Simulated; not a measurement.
# DyO6C3H3, PBE: a self-consistent calculation at fixed positions

Program: an electronic-structure code (development build), plane waves with its own PAW datasets. The cell is a slab in vacuum. It was generated, and needn't be a real material.

## Input

Lengths are in Å, energies in eV and positions fractional. Keys for the starting density, mixing and convergence are left out.

```yaml
crystal:
  lattice:
    - [5.934534, 0.0, 0.0]
    - [-2.477161, -5.359644, 0.0]
    - [0.0, 0.0, 13.124773]
  atoms:
    - { symbol: Dy, position: [0.064262, 0.047327, 0.051191] }
    - { symbol: O, position: [0.628263, 0.633138, 0.249249] }
    - { symbol: O, position: [0.070842, 0.66641, 0.090251] }
    - { symbol: O, position: [0.696651, 0.08468, 0.082792] }
    - { symbol: O, position: [0.977033, 0.970725, 0.232801] }
    - { symbol: O, position: [0.162529, 0.412711, 0.165893] }
    - { symbol: O, position: [0.406337, 0.142473, 0.168769] }
    - { symbol: C, position: [0.529991, 0.540765, 0.016102] }
    - { symbol: C, position: [0.168293, 0.601963, 0.159736] }
    - { symbol: C, position: [0.611194, 0.156292, 0.161846] }
    - { symbol: H, position: [0.568289, 0.575512, 0.089436] }
    - { symbol: H, position: [0.179478, 0.71705, 0.22345] }
    - { symbol: H, position: [0.733897, 0.208579, 0.221291] }
kpoints:
  mp_grid: { grid: [4, 4, 1], shift: [0.0, 0.0, 0.0] }
magnetization:
  spin_polarized: false
scf:
  occupations: { method: fermi_dirac }
  lower_state_search: "off"
hamiltonian:
  pseudopotentials: { kind: paw }
  xc: pbe
basis:
  ecutwfc: 420
```

## Result

- Free energy: -14790.6282 eV per cell, -1137.7406 eV per atom (its zero depends on the PAW datasets)
- Energy extrapolated to zero smearing: -14790.1225 eV per cell
- Valence electrons: 71
- k-points at the start of the run: 10
- Spin: not polarised

Electrons near each atom are the smooth valence density's integral over a sphere (radii in Å: Dy 1.40, O 0.95, C 1.06, H 0.66). The spheres may overlap, only waves up to 11 Å⁻¹ are summed, and the values aren't ionic charges.

| Atom | Electrons |
|---|---|
| Dy 1 | 17.75 |
| O 2 | 5.13 |
| O 3 | 6.02 |
| O 4 | 5.89 |
| O 5 | 5.20 |
| O 6 | 6.20 |
| O 7 | 6.04 |
| C 8 | 3.44 |
| C 9 | 6.54 |
| C 10 | 5.81 |
| H 11 | 1.02 |
| H 12 | 0.90 |
| H 13 | 0.96 |

Long-wave Fourier components of the smooth valence density, as its integral over the cell times exp(-iG·r), in electrons:

| h k l | d, Å | Re | Im |
|---|---|---|---|
| 0 0 1 | 13.125 | 43.9 | -43.8 |
| 0 0 2 | 6.562 | 1.54 | -39.9 |
| 1 0 0 | 5.387 | 13.7 | -6.34 |
| 0 1 0 | 5.360 | 13.5 | -4.47 |
| 1 -1 0 | 4.987 | 14.4 | -0.71 |
| 1 0 1 | 4.984 | 9.29 | -12.3 |
| 1 0 -1 | 4.984 | 15.3 | -1.17 |
| 0 1 1 | 4.962 | 10.2 | -10.8 |
| 0 1 -1 | 4.962 | 14.0 | -0.26 |
| 1 -1 1 | 4.662 | 8.21 | -5.85 |
| 1 -1 -1 | 4.662 | 8.70 | 4.64 |
| 0 0 3 | 4.375 | -7.64 | -14.0 |
| 1 0 2 | 4.164 | 1.07 | -12.5 |
| 1 0 -2 | 4.164 | 16.4 | 6.30 |

This state isn't known to be the ground state.
